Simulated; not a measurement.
# Ga2Ba2Ge2H2, a composed functional: a self-consistent calculation at fixed positions

Program: an electronic-structure code (development build), plane waves with its own PAW datasets. The cell is strained, with displaced atoms. It was generated, and needn't be a real material.

## Input

Lengths are in Å, energies in eV and positions fractional. Keys for the starting density, mixing and convergence are left out.

```yaml
crystal:
  lattice:
    - [6.450133, 3.813695, 0.072322]
    - [-2.165202, 3.839949, 0.013878]
    - [0.035184, 0.039609, 5.304549]
  atoms:
    - { symbol: Ga, position: [0.331659, 0.997565, 0.562835] }
    - { symbol: Ga, position: [0.825311, 0.500349, 0.551671] }
    - { symbol: Ba, position: [0.995046, 0.987963, 0.988113] }
    - { symbol: Ba, position: [0.487564, 0.503316, 0.991143] }
    - { symbol: Ge, position: [0.15546, 0.498746, 0.449863] }
    - { symbol: Ge, position: [0.660808, 0.998747, 0.432914] }
    - { symbol: H, position: [0.331307, 0.002085, 0.884985] }
    - { symbol: H, position: [0.833553, 0.503755, 0.87802] }
kpoints:
  mp_grid: { grid: [3, 4, 4], shift: [0.5, 0.5, 0.5] }
magnetization:
  spin_polarized: false
scf:
  occupations: { method: fermi_dirac, width: 0.1047 }
  lower_state_search: "off"
hamiltonian:
  pseudopotentials: { kind: paw }
  xc: { exchange: { rpw86: 0.89, b88: 0.11 }, correlation: pbesol }
basis:
  ecutwfc: 420
```

## Result

- Free energy: -28355.6383 eV per cell, -3544.4548 eV per atom (its zero depends on the PAW datasets)
- Energy extrapolated to zero smearing: -28355.6378 eV per cell
- Valence electrons: 76
- k-points at the start of the run: 24
- Spin: not polarised

Electrons near each atom are the smooth valence density's integral over a sphere (radii in Å: Ga 1.40, Ba 1.40, Ge 1.40, H 0.66). The spheres may overlap, only waves up to 11 Å⁻¹ are summed, and the values aren't ionic charges.

| Atom | Electrons |
|---|---|
| Ga 1 | 12.14 |
| Ga 2 | 12.16 |
| Ba 3 | 7.36 |
| Ba 4 | 7.34 |
| Ge 5 | 12.96 |
| Ge 6 | 12.97 |
| H 7 | 0.71 |
| H 8 | 0.70 |

Long-wave Fourier components of the smooth valence density, as its integral over the cell times exp(-iG·r), in electrons:

| h k l | d, Å | Re | Im |
|---|---|---|---|
| 1 0 0 | 7.491 | -0.02 | 0.07 |
| 0 0 1 | 5.304 | -29.3 | 1.26 |
| 0 1 0 | 4.407 | -0.02 | 0.76 |
| 1 0 1 | 4.368 | 1.26 | -0.35 |
| 1 0 -1 | 4.290 | -1.88 | -0.70 |
| 1 1 0 | 3.833 | -12.8 | -0.28 |
| 1 -1 0 | 3.765 | -12.8 | -0.54 |
| 2 0 0 | 3.745 | -11.4 | -0.66 |
| 0 1 1 | 3.400 | 0.56 | -0.09 |
| 0 1 -1 | 3.380 | 0.74 | 0.59 |
| 1 1 1 | 3.129 | 37.8 | 0.42 |
| 2 0 1 | 3.087 | 10.6 | 3.51 |
| 1 1 -1 | 3.085 | 12.2 | -1.28 |
| 1 -1 1 | 3.077 | 37.3 | -0.41 |

This state isn't known to be the ground state.
